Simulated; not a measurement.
# Mn12Dy, LDA: a self-consistent calculation at fixed positions

Program: an electronic-structure code (development build), plane waves with its own PAW datasets. The cell is strained, with displaced atoms. It was generated, and needn't be a real material.

## Input

Lengths are in Å, energies in eV and positions fractional. Keys for the starting density, mixing and convergence are left out.

```yaml
crystal:
  lattice:
    - [-0.147302, 0.010342, 4.78313]
    - [4.262342, -4.309648, 2.247996]
    - [4.514609, 4.414613, -2.516297]
  atoms:
    - { symbol: Mn, position: [0.502395, 0.80149, 0.797547] }
    - { symbol: Mn, position: [0.289465, 0.2115, 0.79637] }
    - { symbol: Mn, position: [0.498266, 0.200017, 0.224624] }
    - { symbol: Mn, position: [0.70809, 0.795214, 0.21733] }
    - { symbol: Mn, position: [0.488811, 0.00872, 0.507403] }
    - { symbol: Mn, position: [0.496403, 0.493476, 0.014984] }
    - { symbol: Mn, position: [0.002899, 0.005677, 0.501743] }
    - { symbol: Mn, position: [0.013743, 0.492209, 0.997363] }
    - { symbol: Dy, position: [0.987864, 0.013882, 0.996008] }
    - { symbol: Mn, position: [0.985669, 0.363877, 0.339747] }
    - { symbol: Mn, position: [0.354584, 0.64567, 0.342966] }
    - { symbol: Mn, position: [0.001528, 0.656485, 0.646352] }
    - { symbol: Mn, position: [0.639107, 0.352549, 0.651288] }
kpoints:
  mp_grid: { grid: [4, 3, 3], shift: [0.0, 0.0, 0.0] }
magnetization:
  spin_polarized: false
scf:
  occupations: { method: fermi_dirac, width: 0.0156 }
  lower_state_search: "off"
hamiltonian:
  pseudopotentials: { kind: paw }
  xc: lda
basis:
  ecutwfc: 420
```

## Result

- Free energy: -56476.2406 eV per cell, -4344.3262 eV per atom (its zero depends on the PAW datasets)
- Energy extrapolated to zero smearing: -56476.2094 eV per cell
- Valence electrons: 200
- k-points at the start of the run: 19
- Spin: not polarised

Electrons near each atom are the smooth valence density's integral over a sphere (radii in Å: Mn 1.40, Dy 1.40). The spheres may overlap, only waves up to 11 Å⁻¹ are summed, and the values aren't ionic charges.

| Atom | Electrons |
|---|---|
| Mn 1 | 14.64 |
| Mn 2 | 14.75 |
| Mn 3 | 14.77 |
| Mn 4 | 14.68 |
| Mn 5 | 14.91 |
| Mn 6 | 14.93 |
| Mn 7 | 14.92 |
| Mn 8 | 14.87 |
| Dy 9 | 18.00 |
| Mn 10 | 14.48 |
| Mn 11 | 14.44 |
| Mn 12 | 14.40 |
| Mn 13 | 14.43 |

Long-wave Fourier components of the smooth valence density, as its integral over the cell times exp(-iG·r), in electrons:

| h k l | d, Å | Re | Im |
|---|---|---|---|
| 0 0 1 | 6.262 | -0.53 | -1.51 |
| 0 1 0 | 6.112 | 0.18 | -3.22 |
| 0 1 1 | 4.381 | -13.2 | 1.44 |
| 0 1 -1 | 4.366 | -14.2 | -4.90 |
| 1 0 -1 | 4.306 | -4.98 | -1.92 |
| 1 0 0 | 4.200 | -6.29 | -0.57 |
| 1 1 -1 | 4.181 | -4.19 | -0.14 |
| 1 1 0 | 4.090 | -6.52 | 1.55 |
| 0 0 2 | 3.131 | 2.74 | 1.13 |
| 1 0 -2 | 3.128 | 10.2 | -2.25 |
| 1 -1 -1 | 3.098 | 5.76 | 6.38 |
| 1 1 -2 | 3.077 | 8.24 | 3.57 |
| 0 2 0 | 3.056 | 8.30 | -0.66 |
| 1 -1 0 | 3.055 | 6.15 | 1.22 |

This state isn't known to be the ground state.
